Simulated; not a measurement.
# Ba2PtMoO6, r2SCAN: a self-consistent calculation at fixed positions

Program: an electronic-structure code (development build), plane waves with its own PAW datasets. The cell is a known structure type with other elements put in, then strained and with its atoms displaced. It was generated, and needn't be a real material.

## Input

Lengths are in Å, energies in eV and positions fractional. Keys for the starting density, mixing and convergence are left out.

```yaml
crystal:
  lattice:
    - [-0.006342, 3.933361, 3.903142]
    - [3.903708, -0.013112, 3.909911]
    - [3.901932, 3.938354, -0.011335]
  atoms:
    - { symbol: Ba, position: [0.296354, 0.265758, 0.192496] }
    - { symbol: Ba, position: [0.761076, 0.735998, 0.713594] }
    - { symbol: Pt, position: [0.974846, 0.025566, 0.987393] }
    - { symbol: Mo, position: [0.505762, 0.492386, 0.507298] }
    - { symbol: O, position: [0.731138, 0.29101, 0.284569] }
    - { symbol: O, position: [0.271136, 0.765684, 0.221982] }
    - { symbol: O, position: [0.280205, 0.736736, 0.728475] }
    - { symbol: O, position: [0.728789, 0.241517, 0.778008] }
    - { symbol: O, position: [0.250451, 0.252305, 0.751552] }
    - { symbol: O, position: [0.742343, 0.708806, 0.292792] }
kpoints:
  mp_grid: { grid: [4, 4, 4], shift: [0.5, 0.5, 0.0] }
magnetization:
  spin_polarized: false
scf:
  occupations: { method: fermi_dirac, width: 0.0405 }
  lower_state_search: "off"
hamiltonian:
  pseudopotentials: { kind: paw }
  xc: r2scan
basis:
  ecutwfc: 500
```

## Result

- Free energy: -32846.4851 eV per cell, -3284.6485 eV per atom (its zero depends on the PAW datasets)
- Energy extrapolated to zero smearing: -32846.4737 eV per cell
- Valence electrons: 88
- k-points at the start of the run: 32
- Spin: not polarised

Electrons near each atom are the smooth valence density's integral over a sphere (radii in Å: Ba 1.40, Pt 1.40, Mo 1.40, O 0.95). The spheres may overlap, only waves up to 11 Å⁻¹ are summed, and the values aren't ionic charges.

| Atom | Electrons |
|---|---|
| Ba 1 | 7.57 |
| Ba 2 | 7.52 |
| Pt 3 | 17.68 |
| Mo 4 | 14.88 |
| O 5 | 6.00 |
| O 6 | 5.76 |
| O 7 | 5.87 |
| O 8 | 6.00 |
| O 9 | 5.85 |
| O 10 | 5.90 |

Long-wave Fourier components of the smooth valence density, as its integral over the cell times exp(-iG·r), in electrons:

| h k l | d, Å | Re | Im |
|---|---|---|---|
| 0 1 0 | 4.535 | 0.08 | -2.70 |
| 0 0 1 | 4.532 | 3.18 | 2.06 |
| 1 0 0 | 4.524 | -1.02 | 2.77 |
| 1 1 1 | 4.515 | 2.69 | 1.94 |
| 1 0 1 | 3.942 | 22.0 | -0.86 |
| 1 1 0 | 3.912 | 22.8 | -0.98 |
| 0 1 1 | 3.906 | 23.5 | -3.19 |
| 0 1 -1 | 2.783 | 14.6 | -5.82 |
| 1 -1 0 | 2.778 | 14.0 | 0.09 |
| 1 1 2 | 2.772 | 14.3 | 3.93 |
| 2 1 1 | 2.771 | 13.7 | -0.28 |
| 1 0 -1 | 2.766 | 13.7 | -3.14 |
| 1 2 1 | 2.763 | 14.9 | 0.35 |
| 1 -1 1 | 2.378 | -1.49 | 4.48 |

This state isn't known to be the ground state.
